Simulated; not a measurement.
# Sr4Bi8O24, r2SCAN: a self-consistent calculation at fixed positions

Program: an electronic-structure code (development build), plane waves with its own PAW datasets. The cell is a slab in vacuum. It was generated, and needn't be a real material.

## Input

Lengths are in Å, energies in eV and positions fractional. Keys for the starting density, mixing and convergence are left out.

```yaml
crystal:
  lattice:
    - [5.441959, 0.0, 0.0]
    - [0.073716, 5.312628, 0.0]
    - [0.0, 0.0, 35.30653865]
  atoms:
    - { symbol: Sr, position: [0.249715, 0.980125, 0.2885239] }
    - { symbol: Sr, position: [0.80149, 0.977329, 0.42517689] }
    - { symbol: Sr, position: [0.333578, 0.021761, 0.55865596] }
    - { symbol: Sr, position: [0.940954, 0.952259, 0.69594211] }
    - { symbol: Bi, position: [0.783646, 0.486809, 0.34272708] }
    - { symbol: Bi, position: [0.369116, 0.488298, 0.47217589] }
    - { symbol: Bi, position: [0.841058, 0.471849, 0.6092987] }
    - { symbol: Bi, position: [0.429763, 0.422722, 0.74569049] }
    - { symbol: Bi, position: [0.756489, 0.47642, 0.24694199] }
    - { symbol: Bi, position: [0.309742, 0.486093, 0.38222756] }
    - { symbol: Bi, position: [0.884345, 0.503265, 0.51573736] }
    - { symbol: Bi, position: [0.38859, 0.474523, 0.65475805] }
    - { symbol: O, position: [0.432177, 0.275582, 0.24425649] }
    - { symbol: O, position: [0.994372, 0.265713, 0.37958007] }
    - { symbol: O, position: [0.562456, 0.248264, 0.50779489] }
    - { symbol: O, position: [0.071495, 0.241069, 0.64745198] }
    - { symbol: O, position: [0.839736, 0.254228, 0.28814142] }
    - { symbol: O, position: [0.439515, 0.243726, 0.42493268] }
    - { symbol: O, position: [0.926706, 0.203206, 0.56398652] }
    - { symbol: O, position: [0.546325, 0.201853, 0.69928988] }
    - { symbol: O, position: [0.47426, 0.277912, 0.343674] }
    - { symbol: O, position: [0.954463, 0.211006, 0.48562439] }
    - { symbol: O, position: [0.55594, 0.265303, 0.61513546] }
    - { symbol: O, position: [0.128648, 0.29888, 0.75925139] }
    - { symbol: O, position: [0.664365, 0.732217, 0.29427334] }
    - { symbol: O, position: [0.196495, 0.781594, 0.43149076] }
    - { symbol: O, position: [0.735101, 0.694937, 0.56656608] }
    - { symbol: O, position: [0.281509, 0.69091, 0.69220781] }
    - { symbol: O, position: [0.106238, 0.70884, 0.35175151] }
    - { symbol: O, position: [0.588418, 0.71278, 0.47593526] }
    - { symbol: O, position: [0.197672, 0.723099, 0.620052] }
    - { symbol: O, position: [0.748328, 0.698614, 0.7491256] }
    - { symbol: O, position: [0.085537, 0.707842, 0.24074861] }
    - { symbol: O, position: [0.588844, 0.682302, 0.38404862] }
    - { symbol: O, position: [0.193802, 0.70373, 0.51626055] }
    - { symbol: O, position: [0.741002, 0.715732, 0.64822504] }
kpoints:
  mp_grid: { grid: [4, 4, 1], shift: [0.0, 0.5, 0.0] }
magnetization:
  spin_polarized: false
scf:
  occupations: { method: fermi_dirac }
  lower_state_search: "off"
hamiltonian:
  pseudopotentials: { kind: paw }
  xc: r2scan
efield:
  axis: 3
  dipole_correction: true
basis:
  ecutwfc: 500
```

## Result

- Free energy: -127127.3284 eV per cell, -3531.3147 eV per atom (its zero depends on the PAW datasets)
- Energy extrapolated to zero smearing: -127127.2490 eV per cell
- Valence electrons: 304
- k-points at the start of the run: 8
- Spin: not polarised

Electrons near each atom are the smooth valence density's integral over a sphere (radii in Å: Sr 1.40, Bi 1.40, O 0.95). The spheres may overlap, only waves up to 11 Å⁻¹ are summed, and the values aren't ionic charges.

| Atom | Electrons |
|---|---|
| Sr 1 | 8.00 |
| Sr 2 | 8.09 |
| Sr 3 | 8.02 |
| Sr 4 | 8.10 |
| Bi 5 | 13.07 |
| Bi 6 | 13.70 |
| Bi 7 | 13.39 |
| Bi 8 | 13.02 |
| Bi 9 | 13.00 |
| Bi 10 | 13.72 |
| Bi 11 | 13.12 |
| Bi 12 | 13.42 |
| O 13 | 5.51 |
| O 14 | 5.71 |
| O 15 | 5.66 |
| O 16 | 5.66 |
| O 17 | 5.72 |
| O 18 | 5.68 |
| O 19 | 5.60 |
| O 20 | 5.62 |
| O 21 | 5.79 |
| O 22 | 5.64 |
| O 23 | 5.81 |
| O 24 | 5.63 |
| O 25 | 5.59 |
| O 26 | 5.54 |
| O 27 | 5.67 |
| O 28 | 5.79 |
| O 29 | 5.75 |
| O 30 | 5.95 |
| O 31 | 5.60 |
| O 32 | 5.39 |
| O 33 | 5.46 |
| O 34 | 5.88 |
| O 35 | 5.72 |
| O 36 | 5.71 |

Long-wave Fourier components of the smooth valence density, as its integral over the cell times exp(-iG·r), in electrons:

| h k l | d, Å | Re | Im |
|---|---|---|---|
| 0 0 1 | 35.306 | -176 | -4.53 |
| 0 0 2 | 17.653 | -21.1 | -0.15 |
| 0 0 3 | 11.769 | 49.5 | 1.62 |
| 0 0 4 | 8.827 | 17.2 | 6.49 |
| 0 0 5 | 7.061 | -15.8 | -8.50 |
| 0 0 6 | 5.884 | -10.4 | -1.51 |
| 1 0 0 | 5.441 | -11.3 | 7.25 |
| 1 0 1 | 5.378 | 15.2 | -6.55 |
| 1 0 -1 | 5.378 | -7.19 | 0.89 |
| 0 1 0 | 5.313 | -76.5 | -11.8 |
| 0 1 1 | 5.253 | 44.6 | 6.16 |
| 0 1 -1 | 5.253 | 37.6 | 1.40 |
| 1 0 2 | 5.200 | 11.8 | -10.2 |
| 1 0 -2 | 5.200 | 0.89 | 4.00 |

This state isn't known to be the ground state.
